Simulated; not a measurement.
# Ni4Na4F12, a composed functional: a self-consistent calculation at fixed positions

Program: an electronic-structure code (development build), plane waves with its own PAW datasets. The cell is disordered. It was generated, and needn't be a real material.

## Input

Lengths are in Å, energies in eV and positions fractional. Keys for the starting density, mixing and convergence are left out.

```yaml
crystal:
  lattice:
    - [6.022658, -0.574084, 0.710322]
    - [-0.147738, 5.785537, 0.434515]
    - [0.309302, 0.039346, 7.114902]
  atoms:
    - { symbol: Ni, position: [0.028716, 0.250647, 0.640002] }
    - { symbol: Ni, position: [0.98422, 0.787107, 0.655525] }
    - { symbol: Ni, position: [0.626843, 0.244912, 0.817598] }
    - { symbol: Ni, position: [0.351824, 0.638895, 0.51254] }
    - { symbol: Na, position: [0.886334, 0.053483, 0.322891] }
    - { symbol: Na, position: [0.714159, 0.63459, 0.026313] }
    - { symbol: Na, position: [0.411148, 0.168156, 0.281262] }
    - { symbol: Na, position: [0.190977, 0.004373, 0.937176] }
    - { symbol: F, position: [0.168119, 0.797637, 0.246378] }
    - { symbol: F, position: [0.49408, 0.649188, 0.770889] }
    - { symbol: F, position: [0.332333, 0.587966, 0.200872] }
    - { symbol: F, position: [0.370535, 0.396924, 0.992378] }
    - { symbol: F, position: [0.68781, 0.735067, 0.54339] }
    - { symbol: F, position: [0.667729, 0.564461, 0.367009] }
    - { symbol: F, position: [0.723254, 0.356334, 0.521607] }
    - { symbol: F, position: [0.924714, 0.305135, 0.02752] }
    - { symbol: F, position: [0.038007, 0.49935, 0.841933] }
    - { symbol: F, position: [0.313329, 0.98003, 0.601819] }
    - { symbol: F, position: [0.134623, 0.426821, 0.36418] }
    - { symbol: F, position: [0.792657, 0.047038, 0.003549] }
kpoints:
  mp_grid: { grid: [3, 3, 3], shift: [0.0, 0.0, 0.0] }
magnetization:
  spin_polarized: false
scf:
  occupations: { method: tetrahedron }
  lower_state_search: "off"
hamiltonian:
  pseudopotentials: { kind: paw }
  xc: { exchange: r2scan, correlation: pbe }
basis:
  ecutwfc: 500
```

## Result

- Free energy: -39026.9756 eV per cell, -1951.3488 eV per atom (its zero depends on the PAW datasets)
- Valence electrons: 192
- k-points at the start of the run: 14
- Spin: not polarised

Electrons near each atom are the smooth valence density's integral over a sphere (radii in Å: Ni 1.38, Na 1.40, F 0.96). The spheres may overlap, only waves up to 11 Å⁻¹ are summed, and the values aren't ionic charges.

| Atom | Electrons |
|---|---|
| Ni 1 | 17.19 |
| Ni 2 | 17.22 |
| Ni 3 | 17.10 |
| Ni 4 | 17.18 |
| Na 5 | 8.27 |
| Na 6 | 8.31 |
| Na 7 | 8.23 |
| Na 8 | 8.25 |
| F 9 | 6.71 |
| F 10 | 6.67 |
| F 11 | 6.69 |
| F 12 | 6.67 |
| F 13 | 6.73 |
| F 14 | 6.74 |
| F 15 | 6.69 |
| F 16 | 6.73 |
| F 17 | 6.70 |
| F 18 | 6.70 |
| F 19 | 6.72 |
| F 20 | 6.75 |

Long-wave Fourier components of the smooth valence density, as the integral over the cell of the density times exp(-iG·r), in electrons:

| h k l | d, Å | Re | Im |
|---|---|---|---|
| 0 0 1 | 6.997 | -20.1 | 24.9 |
| 1 0 0 | 5.967 | 9.53 | -2.84 |
| 0 1 0 | 5.740 | -17.6 | -3.20 |
| 1 0 1 | 4.975 | -16.2 | 22.6 |
| 0 1 1 | 4.669 | 13.2 | -18.2 |
| 1 -1 0 | 4.422 | 2.84 | 7.71 |
| 0 1 -1 | 4.238 | -0.01 | -22.2 |
| 1 0 -1 | 4.203 | 5.46 | 0.54 |
| 1 1 0 | 3.900 | 30.4 | -4.15 |
| 1 -1 1 | 3.825 | 8.76 | -18.2 |
| 1 1 1 | 3.698 | -0.76 | 11.3 |
| 1 -1 -1 | 3.657 | -10.3 | -3.89 |
| 0 0 2 | 3.498 | 6.87 | -5.21 |
| 1 0 2 | 3.269 | -13.3 | -14.7 |

This state isn't known to be the ground state. Spin polarisation was switched off, and a magnetic state may lie much lower.
